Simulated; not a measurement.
# Nd2As2, PBE: a self-consistent calculation at fixed positions

Program: an electronic-structure code (development build), plane waves with its own PAW datasets. The cell is strained, with displaced atoms. It was generated, and needn't be a real material.

## Input

Lengths are in Å, energies in eV and positions fractional. Keys for the starting density, mixing and convergence are left out.

```yaml
crystal:
  lattice:
    - [-2.97621, 0.018678, 2.945133]
    - [2.965887, -0.004334, 2.934811]
    - [-0.023012, 5.858498, 0.014344]
  atoms:
    - { symbol: Nd, position: [0.025814, 0.979354, 0.977439] }
    - { symbol: Nd, position: [0.523027, 0.513453, 0.504288] }
    - { symbol: As, position: [0.980249, 0.019355, 0.502703] }
    - { symbol: As, position: [0.492115, 0.493113, 0.010921] }
kpoints:
  mp_grid: { grid: [4, 4, 3], shift: [0.0, 0.0, 0.0] }
magnetization:
  spin_polarized: false
scf:
  occupations: { method: fermi_dirac }
  lower_state_search: "off"
hamiltonian:
  pseudopotentials: { kind: paw }
  xc: pbe
basis:
  ecutwfc: 420
```

## Result

- Free energy: -24376.6750 eV per cell, -6094.1688 eV per atom (its zero depends on the PAW datasets)
- Energy extrapolated to zero smearing: -24376.0709 eV per cell
- Valence electrons: 58
- k-points at the start of the run: 26
- Spin: not polarised

Electrons near each atom are the smooth valence density's integral over a sphere (radii in Å: Nd 1.40, As 1.40). The spheres may overlap, only waves up to 11 Å⁻¹ are summed, and the values aren't ionic charges.

| Atom | Electrons |
|---|---|
| Nd 1 | 11.55 |
| Nd 2 | 11.56 |
| As 3 | 14.24 |
| As 4 | 14.23 |

Long-wave Fourier components of the smooth valence density, as its integral over the cell times exp(-iG·r), in electrons:

| h k l | d, Å | Re | Im |
|---|---|---|---|
| 0 0 1 | 5.858 | -0.14 | 1.19 |
| 1 0 0 | 4.187 | -0.10 | 0.75 |
| 0 1 0 | 4.172 | -0.12 | -0.05 |
| 1 0 1 | 3.421 | -6.84 | -2.43 |
| 0 1 -1 | 3.402 | -6.69 | -0.61 |
| 0 1 1 | 3.395 | -7.02 | 2.99 |
| 1 0 -1 | 3.392 | -7.03 | -6.00 |
| 1 -1 0 | 2.971 | 32.4 | 0.30 |
| 1 1 0 | 2.940 | 32.4 | -0.67 |
| 0 0 2 | 2.929 | 32.1 | -0.30 |
| 1 -1 1 | 2.658 | 0.18 | -2.98 |
| 1 -1 -1 | 2.641 | -0.21 | -3.82 |
| 1 1 1 | 2.633 | 0.14 | 2.33 |
| 1 1 -1 | 2.623 | -0.09 | 1.41 |

This state isn't known to be the ground state.
